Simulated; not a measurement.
# Ca4H4Br4, r2SCAN: a self-consistent calculation at fixed positions

Program: an electronic-structure code (development build), plane waves with its own PAW datasets. The cell is strained, with displaced atoms. It was generated, and needn't be a real material.

## Input

Lengths are in Å, energies in eV and positions fractional. Keys for the starting density, mixing and convergence are left out.

```yaml
crystal:
  lattice:
    - [7.578382, -0.017578, 0.003223]
    - [-0.008789, 3.777752, -0.002269]
    - [0.003304, -0.004654, 7.745609]
  atoms:
    - { symbol: Ca, position: [0.998614, 0.454641, 0.118857] }
    - { symbol: Ca, position: [0.51583, 0.480545, 0.151019] }
    - { symbol: Ca, position: [0.239667, 0.96285, 0.849767] }
    - { symbol: Ca, position: [0.759985, 0.023478, 0.849207] }
    - { symbol: H, position: [0.00481, 0.006963, 0.004994] }
    - { symbol: H, position: [0.494096, 0.94087, 0.000998] }
    - { symbol: H, position: [0.23823, 0.49456, 0.984183] }
    - { symbol: H, position: [0.721495, 0.533602, 0.009328] }
    - { symbol: Br, position: [0.014336, 0.534433, 0.668145] }
    - { symbol: Br, position: [0.483912, 0.463455, 0.648592] }
    - { symbol: Br, position: [0.266212, 0.008717, 0.361184] }
    - { symbol: Br, position: [0.778787, 0.094019, 0.321429] }
kpoints:
  mp_grid: { grid: [3, 5, 3], shift: [0.0, 0.0, 0.5] }
magnetization:
  spin_polarized: false
scf:
  occupations: { method: fermi_dirac }
  lower_state_search: "off"
hamiltonian:
  pseudopotentials: { kind: paw }
  xc: r2scan
basis:
  ecutwfc: 500
```

## Result

- Free energy: -18538.1801 eV per cell, -1544.8483 eV per atom (its zero depends on the PAW datasets)
- Energy extrapolated to zero smearing: -18538.1801 eV per cell
- Valence electrons: 72
- k-points at the start of the run: 23
- Spin: not polarised

Electrons near each atom are the smooth valence density's integral over a sphere (radii in Å: Ca 1.40, H 0.66, Br 1.40). The spheres may overlap, only waves up to 11 Å⁻¹ are summed, and the values aren't ionic charges.

| Atom | Electrons |
|---|---|
| Ca 1 | 8.59 |
| Ca 2 | 8.51 |
| Ca 3 | 8.53 |
| Ca 4 | 8.42 |
| H 5 | 0.75 |
| H 6 | 0.70 |
| H 7 | 0.72 |
| H 8 | 0.73 |
| Br 9 | 6.17 |
| Br 10 | 6.13 |
| Br 11 | 6.12 |
| Br 12 | 6.19 |

Long-wave Fourier components of the smooth valence density, as its integral over the cell times exp(-iG·r), in electrons:

| h k l | d, Å | Re | Im |
|---|---|---|---|
| 0 0 1 | 7.746 | 12.6 | 1.16 |
| 1 0 0 | 7.578 | 1.49 | -0.46 |
| 1 0 1 | 5.419 | 4.58 | 3.82 |
| 1 0 -1 | 5.415 | -0.14 | 0.43 |
| 0 0 2 | 3.873 | -8.90 | -0.44 |
| 2 0 0 | 3.789 | 0.25 | 0.70 |
| 0 1 0 | 3.778 | -0.49 | -4.23 |
| 1 0 2 | 3.450 | 2.16 | -0.62 |
| 1 0 -2 | 3.447 | -0.17 | -2.52 |
| 2 0 1 | 3.405 | 1.68 | -9.59 |
| 2 0 -1 | 3.403 | 0.03 | 5.19 |
| 0 1 -1 | 3.397 | 3.54 | -7.27 |
| 0 1 1 | 3.394 | -4.90 | 7.51 |
| 1 -1 0 | 3.387 | -2.73 | -0.50 |

This state isn't known to be the ground state.
